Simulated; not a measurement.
# Mg4Tl2Li2, a composed functional: a self-consistent calculation at fixed positions

Program: an electronic-structure code (development build), plane waves with its own PAW datasets. The cell is strained, with displaced atoms. It was generated, and needn't be a real material.

## Input

Lengths are in Å, energies in eV and positions fractional. Keys for the starting density, mixing and convergence are left out.

```yaml
crystal:
  lattice:
    - [-3.299196, 6.701445, 3.379483]
    - [3.353929, 0.020958, 3.392299]
    - [3.363295, 3.376976, 0.011592]
  atoms:
    - { symbol: Mg, position: [0.128378, 0.366826, 0.242269] }
    - { symbol: Mg, position: [0.627043, 0.875849, 0.217542] }
    - { symbol: Mg, position: [0.382004, 0.152859, 0.726091] }
    - { symbol: Mg, position: [0.886215, 0.650202, 0.729166] }
    - { symbol: Tl, position: [0.991669, 0.046289, 0.977561] }
    - { symbol: Tl, position: [0.486375, 0.535108, 0.997251] }
    - { symbol: Li, position: [0.253595, 0.749152, 0.502611] }
    - { symbol: Li, position: [0.764992, 0.232604, 0.511102] }
kpoints:
  mp_grid: { grid: [3, 5, 5], shift: [0.5, 0.5, 0.5] }
magnetization:
  spin_polarized: false
scf:
  occupations: { method: fermi_dirac }
  lower_state_search: "off"
hamiltonian:
  pseudopotentials: { kind: paw }
  xc: { exchange: { pbe: 0.61, rpw86: 0.39 }, correlation: pbe }
basis:
  ecutwfc: 420
```

## Result

- Free energy: -31073.9137 eV per cell, -3884.2392 eV per atom (its zero depends on the PAW datasets)
- Energy extrapolated to zero smearing: -31073.8878 eV per cell
- Valence electrons: 72
- k-points at the start of the run: 38
- Spin: not polarised

Electrons near each atom are the smooth valence density's integral over a sphere (radii in Å: Mg 1.40, Tl 1.40, Li 1.40). The spheres may overlap, only waves up to 11 Å⁻¹ are summed, and the values aren't ionic charges.

| Atom | Electrons |
|---|---|
| Mg 1 | 9.00 |
| Mg 2 | 8.98 |
| Mg 3 | 8.99 |
| Mg 4 | 8.99 |
| Tl 5 | 11.53 |
| Tl 6 | 11.53 |
| Li 7 | 2.71 |
| Li 8 | 2.71 |

Long-wave Fourier components of the smooth valence density, as its integral over the cell times exp(-iG·r), in electrons:

| h k l | d, Å | Re | Im |
|---|---|---|---|
| 1 0 0 | 7.726 | 0.32 | -0.64 |
| 0 1 0 | 4.074 | 0.28 | -0.99 |
| 1 0 1 | 4.060 | -1.19 | 1.94 |
| 0 1 1 | 4.058 | 0.43 | 1.13 |
| 1 1 1 | 3.905 | 9.84 | -1.81 |
| 0 0 1 | 3.888 | 13.0 | 1.60 |
| 1 -1 0 | 3.873 | 14.8 | 6.17 |
| 2 0 0 | 3.863 | 14.4 | 2.81 |
| 1 1 0 | 3.383 | -10.2 | 0.33 |
| 2 0 1 | 3.358 | -10.6 | 0.94 |
| 1 -1 -1 | 3.345 | -10.6 | 6.39 |
| 2 1 1 | 3.102 | 0.16 | -0.83 |
| 1 0 -1 | 3.083 | -0.72 | -0.30 |
| 2 -1 0 | 3.063 | -0.45 | -0.65 |

This state isn't known to be the ground state.
